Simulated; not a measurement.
# Mg2Cr4S8, a composed functional: a self-consistent calculation at fixed positions

Program: an electronic-structure code (development build), plane waves with its own PAW datasets. The cell is a known structure type with other elements put in, then strained and with its atoms displaced. It was generated, and needn't be a real material.

## Input

Lengths are in Å, energies in eV and positions fractional. Keys for the starting density, mixing and convergence are left out.

```yaml
crystal:
  lattice:
    - [-0.012582, 4.758863, 4.851876]
    - [4.855945, -0.028649, 4.867943]
    - [4.818474, 4.737459, 0.008822]
  atoms:
    - { symbol: Mg, position: [0.997376, 0.999166, 0.995508] }
    - { symbol: Mg, position: [0.243648, 0.242569, 0.262915] }
    - { symbol: Cr, position: [0.629805, 0.618439, 0.628751] }
    - { symbol: Cr, position: [0.116509, 0.639659, 0.624223] }
    - { symbol: Cr, position: [0.636085, 0.621885, 0.131487] }
    - { symbol: Cr, position: [0.640214, 0.12049, 0.604432] }
    - { symbol: S, position: [0.390617, 0.386138, 0.379245] }
    - { symbol: S, position: [0.3957, 0.87474, 0.874381] }
    - { symbol: S, position: [0.382377, 0.379503, 0.837702] }
    - { symbol: S, position: [0.853318, 0.41263, 0.871522] }
    - { symbol: S, position: [0.843108, 0.387591, 0.376523] }
    - { symbol: S, position: [0.8728, 0.859261, 0.866904] }
    - { symbol: S, position: [0.374065, 0.859532, 0.379202] }
    - { symbol: S, position: [0.875534, 0.859483, 0.407181] }
kpoints:
  mp_grid: { grid: [3, 3, 3], shift: [0.0, 0.0, 0.5] }
magnetization:
  spin_polarized: false
scf:
  occupations: { method: fermi_dirac }
  lower_state_search: "off"
hamiltonian:
  pseudopotentials: { kind: paw }
  xc:
    exchange: { pbe: { weight: 1.0, kappa: 0.521, mu: 0.1475 } }
    correlation: lyp
basis:
  ecutwfc: 420
```

## Result

- Free energy: -24335.8326 eV per cell, -1738.2738 eV per atom (its zero depends on the PAW datasets)
- Energy extrapolated to zero smearing: -24335.4859 eV per cell
- Valence electrons: 124
- k-points at the start of the run: 14
- Spin: not polarised

Electrons near each atom are the smooth valence density's integral over a sphere (radii in Å: Mg 1.40, Cr 1.40, S 1.32). The spheres may overlap, only waves up to 11 Å⁻¹ are summed, and the values aren't ionic charges.

| Atom | Electrons |
|---|---|
| Mg 1 | 9.72 |
| Mg 2 | 9.74 |
| Cr 3 | 13.69 |
| Cr 4 | 13.93 |
| Cr 5 | 13.96 |
| Cr 6 | 13.85 |
| S 7 | 5.58 |
| S 8 | 5.53 |
| S 9 | 5.53 |
| S 10 | 5.62 |
| S 11 | 5.70 |
| S 12 | 5.65 |
| S 13 | 5.60 |
| S 14 | 5.69 |

Long-wave Fourier components of the smooth valence density, as its integral over the cell times exp(-iG·r), in electrons:

| h k l | d, Å | Re | Im |
|---|---|---|---|
| 0 1 0 | 5.597 | -9.89 | 11.5 |
| 1 0 0 | 5.573 | -8.14 | 12.7 |
| 1 1 1 | 5.553 | -12.4 | -11.0 |
| 0 0 1 | 5.540 | -12.4 | 9.32 |
| 1 1 0 | 4.855 | 0.96 | -0.56 |
| 0 1 1 | 4.843 | -2.47 | 0.61 |
| 1 0 1 | 4.762 | 0.24 | 0.82 |
| 1 2 1 | 3.438 | 15.3 | -1.85 |
| 1 0 -1 | 3.420 | 14.9 | -1.57 |
| 1 -1 0 | 3.413 | 15.4 | -3.96 |
| 0 1 -1 | 3.402 | 15.2 | 1.00 |
| 2 1 1 | 3.397 | 15.1 | -0.24 |
| 1 1 2 | 3.378 | 15.2 | 3.05 |
| 1 2 0 | 2.930 | 17.9 | 20.4 |

This state isn't known to be the ground state.
